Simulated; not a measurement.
# La2Se6Tb2, r2SCAN: a self-consistent calculation at fixed positions

Program: an electronic-structure code (development build), plane waves with its own PAW datasets. The cell is a known structure type with other elements put in, at an estimated volume. It was generated, and needn't be a real material.

## Input

Lengths are in Å, energies in eV and positions fractional. Keys for the starting density, mixing and convergence are left out.

```yaml
crystal:
  lattice:
    - [4.16375, 0.0, 0.0]
    - [2.081875, -6.711658, 0.0]
    - [0.0, 0.0, -10.18179]
  atoms:
    - { symbol: La, position: [0.74759, 0.50482, 0.75] }
    - { symbol: La, position: [0.25241, 0.49518, 0.25] }
    - { symbol: Se, position: [0.0831, 0.8338, 0.75] }
    - { symbol: Se, position: [0.9169, 0.1662, 0.25] }
    - { symbol: Tb, position: [0.0, 0.0, 0.0] }
    - { symbol: Tb, position: [0.0, 0.0, 0.5] }
    - { symbol: Se, position: [0.35719, 0.28562, 0.9393] }
    - { symbol: Se, position: [0.64281, 0.71438, 0.4393] }
    - { symbol: Se, position: [0.64281, 0.71438, 0.0607] }
    - { symbol: Se, position: [0.35719, 0.28562, 0.5607] }
kpoints:
  mp_grid: { grid: [5, 3, 2], shift: [0.0, 0.5, 0.5] }
magnetization:
  spin_polarized: false
scf:
  occupations: { method: cold, width: 0.0312 }
hamiltonian:
  pseudopotentials: { kind: paw }
  xc: r2scan
basis:
  ecutwfc: 500
```

## Result

- Free energy: -65322.9244 eV per cell, -6532.2924 eV per atom (its zero depends on the PAW datasets)
- Energy extrapolated to zero smearing: -65322.9244 eV per cell
- Valence electrons: 156
- k-points at the start of the run: 8
- Spin: not polarised

Electrons near each atom are the smooth valence density's integral over a sphere (radii in Å: La 1.40, Se 1.40, Tb 1.40). The spheres may overlap, only waves up to 11 Å⁻¹ are summed, and the values aren't ionic charges.

| Atom | Electrons |
|---|---|
| La 1 | 8.07 |
| La 2 | 8.07 |
| Se 3 | 15.19 |
| Se 4 | 15.19 |
| Tb 5 | 16.71 |
| Tb 6 | 16.71 |
| Se 7 | 15.10 |
| Se 8 | 15.10 |
| Se 9 | 15.10 |
| Se 10 | 15.10 |

Long-wave Fourier components of the smooth valence density, as its integral over the cell times exp(-iG·r), in electrons:

| h k l | d, Å | Re | Im |
|---|---|---|---|
| 0 1 0 | 6.712 | 18.1 | 0.00 |
| 0 1 1 | 5.604 | -4.47 | 0.00 |
| 0 1 -1 | 5.604 | 4.47 | 0.00 |
| 0 0 2 | 5.091 | 28.6 | 0.00 |
| 0 1 2 | 4.056 | 18.3 | 0.00 |
| 0 1 -2 | 4.056 | 18.3 | 0.00 |
| 1 0 0 | 3.977 | 17.5 | 0.00 |
| 1 1 0 | 3.977 | 17.5 | 0.00 |
| 1 0 1 | 3.704 | 16.1 | 0.00 |
| 1 0 -1 | 3.704 | -16.1 | 0.00 |
| 1 1 1 | 3.704 | -16.1 | 0.00 |
| 1 1 -1 | 3.704 | 16.1 | 0.00 |
| 0 2 0 | 3.356 | -19.6 | 0.00 |
| 0 2 1 | 3.187 | -26.5 | 0.00 |

This state isn't known to be the ground state.
